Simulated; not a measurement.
# F6PdZn, PBE with spin-orbit coupling: a self-consistent calculation at fixed positions

Program: an electronic-structure code (development build), plane waves with its own PAW datasets. The cell is strained, with displaced atoms. It was generated, and needn't be a real material.

## Input

Lengths are in Å, energies in eV and positions fractional. Keys for the starting density, mixing and convergence are left out.

```yaml
crystal:
  lattice:
    - [2.450147, 4.309968, 0.007736]
    - [-2.506785, 4.342668, -0.021322]
    - [0.045668, -2.891443, 4.691388]
  atoms:
    - { symbol: F, position: [0.247883, 0.611291, 0.769487] }
    - { symbol: F, position: [0.90247, 0.264547, 0.756716] }
    - { symbol: F, position: [0.620221, 0.90442, 0.778867] }
    - { symbol: F, position: [0.742828, 0.376735, 0.225051] }
    - { symbol: F, position: [0.073591, 0.770093, 0.227011] }
    - { symbol: F, position: [0.377193, 0.074107, 0.207743] }
    - { symbol: Pd, position: [0.948718, 0.002178, 0.982149], spin: 1, spin_axis: [0.00829, -0.52466, 0.85127] }
    - { symbol: Zn, position: [0.479813, 0.55463, 0.521493] }
kpoints:
  mp_grid: { grid: [5, 5, 4], shift: [0.0, 0.5, 0.5] }
magnetization:
  noncollinear: true
  spin_orbit: true
scf:
  occupations: { method: fermi_dirac }
hamiltonian:
  pseudopotentials: { kind: paw_fr }
  xc: pbe
basis:
  ecutwfc: 420
```

## Result

- Free energy: -15139.0177 eV per cell, -1892.3772 eV per atom (its zero depends on the PAW datasets)
- Energy extrapolated to zero smearing: -15139.0173 eV per cell
- Valence electrons: 72
- k-points at the start of the run: 100
- Spin: spinor wavefunctions, with every site's spin moment under 0.01 μB

Electrons near each atom are the smooth valence density's integral over a sphere (radii in Å: F 0.96, Pd 1.40, Zn 1.40). The spheres may overlap, only waves up to 11 Å⁻¹ are summed, and the values aren't ionic charges.

| Atom | Electrons |
|---|---|
| F 1 | 6.69 |
| F 2 | 6.64 |
| F 3 | 6.93 |
| F 4 | 6.74 |
| F 5 | 6.70 |
| F 6 | 6.62 |
| Pd 7 | 18.58 |
| Zn 8 | 11.32 |

Long-wave Fourier components of the smooth valence density, as its integral over the cell times exp(-iG·r), in electrons:

| h k l | d, Å | Re | Im |
|---|---|---|---|
| 0 0 1 | 4.687 | 10.3 | 3.10 |
| 1 1 -1 | 4.138 | 4.29 | 4.65 |
| 0 1 0 | 4.121 | 6.39 | 3.28 |
| 1 0 0 | 4.101 | 4.97 | 3.76 |
| 0 1 -1 | 3.703 | 24.9 | -1.19 |
| 1 1 0 | 3.679 | 23.9 | 1.37 |
| 1 0 -1 | 3.640 | 22.5 | 4.76 |
| 1 1 -2 | 2.732 | 16.8 | 2.02 |
| 1 0 1 | 2.727 | 14.5 | 3.81 |
| 0 1 1 | 2.712 | 16.6 | -3.97 |
| 1 2 -1 | 2.507 | 3.61 | -0.85 |
| 2 1 -1 | 2.479 | -0.12 | 4.36 |
| 1 -1 0 | 2.478 | 2.12 | 5.93 |
| 0 1 -2 | 2.370 | 2.87 | -1.21 |

This state isn't known to be the ground state.
